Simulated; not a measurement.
# Pr4Co4Si2C2, PBE: a self-consistent calculation at fixed positions

Program: an electronic-structure code (development build), plane waves with its own PAW datasets. The cell is disordered. It was generated, and needn't be a real material.

## Input

Lengths are in Å, energies in eV and positions fractional. Keys for the starting density, mixing and convergence are left out.

```yaml
crystal:
  lattice:
    - [5.283967, 0.347157, 0.987194]
    - [-0.272539, 6.671393, 0.405533]
    - [-1.22658, -0.347119, 6.425807]
  atoms:
    - { symbol: Pr, position: [0.787879, 0.359162, 0.717487] }
    - { symbol: Pr, position: [0.24446, 0.845769, 0.12609] }
    - { symbol: Pr, position: [0.3084, 0.608453, 0.54046] }
    - { symbol: Pr, position: [0.734113, 0.84404, 0.835055] }
    - { symbol: Co, position: [0.210703, 0.397174, 0.168308] }
    - { symbol: Co, position: [0.28815, 0.278543, 0.822394] }
    - { symbol: Co, position: [0.6824, 0.031853, 0.441683] }
    - { symbol: Co, position: [0.786109, 0.364051, 0.291745] }
    - { symbol: Si, position: [0.53884, 0.171876, 0.087771] }
    - { symbol: Si, position: [0.94594, 0.156998, 0.049653] }
    - { symbol: C, position: [0.318504, 0.15144, 0.369482] }
    - { symbol: C, position: [0.101789, 0.587784, 0.880843] }
kpoints:
  mp_grid: { grid: [4, 3, 3], shift: [0.0, 0.0, 0.0] }
magnetization:
  spin_polarized: false
scf:
  occupations: { method: fermi_dirac }
  lower_state_search: "off"
hamiltonian:
  pseudopotentials: { kind: paw }
  xc: pbe
basis:
  ecutwfc: 420
```

## Result

- Free energy: -50008.2451 eV per cell, -4167.3538 eV per atom (its zero depends on the PAW datasets)
- Energy extrapolated to zero smearing: -50007.4637 eV per cell
- Valence electrons: 136
- k-points at the start of the run: 19
- Spin: not polarised

Electrons near each atom are the smooth valence density's integral over a sphere (radii in Å: Pr 1.40, Co 1.39, Si 1.40, C 1.06). The spheres may overlap, only waves up to 11 Å⁻¹ are summed, and the values aren't ionic charges.

| Atom | Electrons |
|---|---|
| Pr 1 | 10.67 |
| Pr 2 | 10.66 |
| Pr 3 | 10.52 |
| Pr 4 | 10.57 |
| Co 5 | 16.89 |
| Co 6 | 16.72 |
| Co 7 | 16.44 |
| Co 8 | 16.68 |
| Si 9 | 3.99 |
| Si 10 | 3.98 |
| C 11 | 3.36 |
| C 12 | 3.55 |

Long-wave Fourier components of the smooth valence density, as its integral over the cell times exp(-iG·r), in electrons:

| h k l | d, Å | Re | Im |
|---|---|---|---|
| 0 1 0 | 6.684 | -11.2 | -30.7 |
| 0 0 1 | 6.550 | 2.09 | -8.64 |
| 1 0 0 | 5.383 | -3.24 | -4.06 |
| 0 1 1 | 4.713 | -12.3 | 0.37 |
| 0 1 -1 | 4.645 | 1.76 | -2.37 |
| 1 1 0 | 4.267 | -10.4 | 17.6 |
| 1 0 -1 | 4.175 | 10.1 | -19.3 |
| 1 0 1 | 4.143 | 9.96 | -27.0 |
| 1 -1 0 | 4.122 | -13.6 | 19.8 |
| 1 1 1 | 3.580 | -19.6 | -14.7 |
| 1 1 -1 | 3.571 | -7.43 | 8.02 |
| 1 -1 -1 | 3.512 | 15.5 | -28.4 |
| 1 -1 1 | 3.465 | 19.6 | 14.4 |
| 0 2 0 | 3.342 | -3.85 | 30.0 |

This state isn't known to be the ground state.
